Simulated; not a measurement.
# Tl3C, a composed functional: a self-consistent calculation at fixed positions

Program: an electronic-structure code (development build), plane waves with its own PAW datasets. The cell is a known structure type with other elements put in, then strained and with its atoms displaced. It was generated, and needn't be a real material.

## Input

Lengths are in Å, energies in eV and positions fractional. Keys for the starting density, mixing and convergence are left out.

```yaml
crystal:
  lattice:
    - [4.521826, 0.048457, -0.020122]
    - [0.048457, 4.379693, 0.060163]
    - [-0.020122, 0.060163, 4.499257]
  atoms:
    - { symbol: Tl, position: [0.000689, 0.49968, 0.49852] }
    - { symbol: Tl, position: [0.510401, 0.010768, 0.496066] }
    - { symbol: Tl, position: [0.485063, 0.490707, 0.999437] }
    - { symbol: C, position: [0.994108, 0.010838, 0.995836] }
kpoints:
  mp_grid: { grid: [4, 4, 4], shift: [0.0, 0.5, 0.5] }
magnetization:
  spin_polarized: false
scf:
  occupations: { method: gaussian, width: 0.0111 }
  lower_state_search: "off"
hamiltonian:
  pseudopotentials: { kind: paw }
  xc: { exchange: rpw86, correlation: lyp }
basis:
  ecutwfc: 420
```

## Result

- Free energy: -34783.9297 eV per cell, -8695.9824 eV per atom (its zero depends on the PAW datasets)
- Energy extrapolated to zero smearing: -34783.9296 eV per cell
- Valence electrons: 43
- k-points at the start of the run: 32
- Spin: not polarised

Electrons near each atom are the smooth valence density's integral over a sphere (radii in Å: Tl 1.40, C 1.06). The spheres may overlap, only waves up to 11 Å⁻¹ are summed, and the values aren't ionic charges.

| Atom | Electrons |
|---|---|
| Tl 1 | 11.33 |
| Tl 2 | 11.34 |
| Tl 3 | 11.33 |
| C 4 | 3.15 |

Long-wave Fourier components of the smooth valence density, as its integral over the cell times exp(-iG·r), in electrons:

| h k l | d, Å | Re | Im |
|---|---|---|---|
| 1 0 0 | 4.521 | -6.28 | -0.20 |
| 0 0 1 | 4.498 | -6.29 | -0.21 |
| 0 1 0 | 4.378 | -6.20 | -1.40 |
| 1 0 -1 | 3.204 | -4.92 | -1.20 |
| 0 1 1 | 3.181 | -4.86 | -0.15 |
| 1 1 0 | 3.180 | -4.91 | 2.02 |
| 1 0 1 | 3.174 | -4.85 | -0.89 |
| 1 -1 0 | 3.111 | -4.80 | 0.53 |
| 0 1 -1 | 3.095 | -4.71 | -0.01 |
| 1 1 1 | 2.613 | 19.3 | 0.30 |
| 1 -1 -1 | 2.590 | 19.2 | 0.12 |
| 1 1 -1 | 2.581 | 19.0 | -0.23 |
| 1 -1 1 | 2.528 | 18.5 | 0.62 |
| 2 0 0 | 2.260 | 15.4 | 0.33 |

This state isn't known to be the ground state.
